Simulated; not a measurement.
# F6PdCs2, a composed functional: a self-consistent calculation at fixed positions

Program: an electronic-structure code (development build), plane waves with its own PAW datasets. The cell is strained, with displaced atoms. It was generated, and needn't be a real material.

## Input

Lengths are in Å, energies in eV and positions fractional. Keys for the starting density, mixing and convergence are left out.

```yaml
crystal:
  lattice:
    - [0.024483, 4.653886, 4.482255]
    - [4.52431, -0.016553, 4.523291]
    - [4.499057, 4.669669, 0.008701]
  atoms:
    - { symbol: F, position: [0.782526, 0.212968, 0.211374] }
    - { symbol: F, position: [0.204733, 0.786671, 0.225754] }
    - { symbol: F, position: [0.205533, 0.797956, 0.800741] }
    - { symbol: F, position: [0.791864, 0.19797, 0.800085] }
    - { symbol: F, position: [0.206718, 0.208026, 0.789044] }
    - { symbol: F, position: [0.796749, 0.794818, 0.209424] }
    - { symbol: Pd, position: [0.999616, 0.999575, 0.999926] }
    - { symbol: Cs, position: [0.245472, 0.260229, 0.243686] }
    - { symbol: Cs, position: [0.754492, 0.735903, 0.75258] }
kpoints:
  mp_grid: { grid: [4, 4, 4], shift: [0.0, 0.0, 0.0] }
magnetization:
  spin_polarized: false
scf:
  occupations: { method: fermi_dirac, width: 0.0171 }
  lower_state_search: "off"
hamiltonian:
  pseudopotentials: { kind: paw }
  xc: { exchange: { b88: 0.27, slater: 0.73 }, correlation: pbesol }
basis:
  ecutwfc: 420
```

## Result

- Free energy: -22654.3998 eV per cell, -2517.1555 eV per atom (its zero depends on the PAW datasets)
- Energy extrapolated to zero smearing: -22654.3998 eV per cell
- Valence electrons: 78
- k-points at the start of the run: 36
- Spin: not polarised

Electrons near each atom are the smooth valence density's integral over a sphere (radii in Å: F 0.96, Pd 1.40, Cs 1.40). The spheres may overlap, only waves up to 11 Å⁻¹ are summed, and the values aren't ionic charges.

| Atom | Electrons |
|---|---|
| F 1 | 6.66 |
| F 2 | 6.61 |
| F 3 | 6.72 |
| F 4 | 6.65 |
| F 5 | 6.68 |
| F 6 | 6.70 |
| Pd 7 | 18.59 |
| Cs 8 | 6.66 |
| Cs 9 | 6.66 |

Long-wave Fourier components of the smooth valence density, as its integral over the cell times exp(-iG·r), in electrons:

| h k l | d, Å | Re | Im |
|---|---|---|---|
| 0 1 0 | 5.291 | 24.7 | 0.04 |
| 1 1 1 | 5.266 | 26.1 | -0.24 |
| 0 0 1 | 5.250 | 25.2 | -0.41 |
| 1 0 0 | 5.226 | 25.6 | 0.15 |
| 1 0 1 | 4.670 | 17.9 | 0.61 |
| 0 1 1 | 4.499 | 18.2 | 0.10 |
| 1 1 0 | 4.498 | 18.2 | 0.94 |
| 0 1 -1 | 3.251 | 10.6 | -1.07 |
| 1 -1 0 | 3.240 | 10.6 | -0.45 |
| 1 1 2 | 3.240 | 10.6 | 1.93 |
| 2 1 1 | 3.228 | 10.7 | 0.65 |
| 1 2 1 | 3.199 | 10.9 | 1.51 |
| 1 0 -1 | 3.164 | 10.2 | 0.39 |
| 1 -1 1 | 2.805 | 8.86 | 0.98 |

This state isn't known to be the ground state.
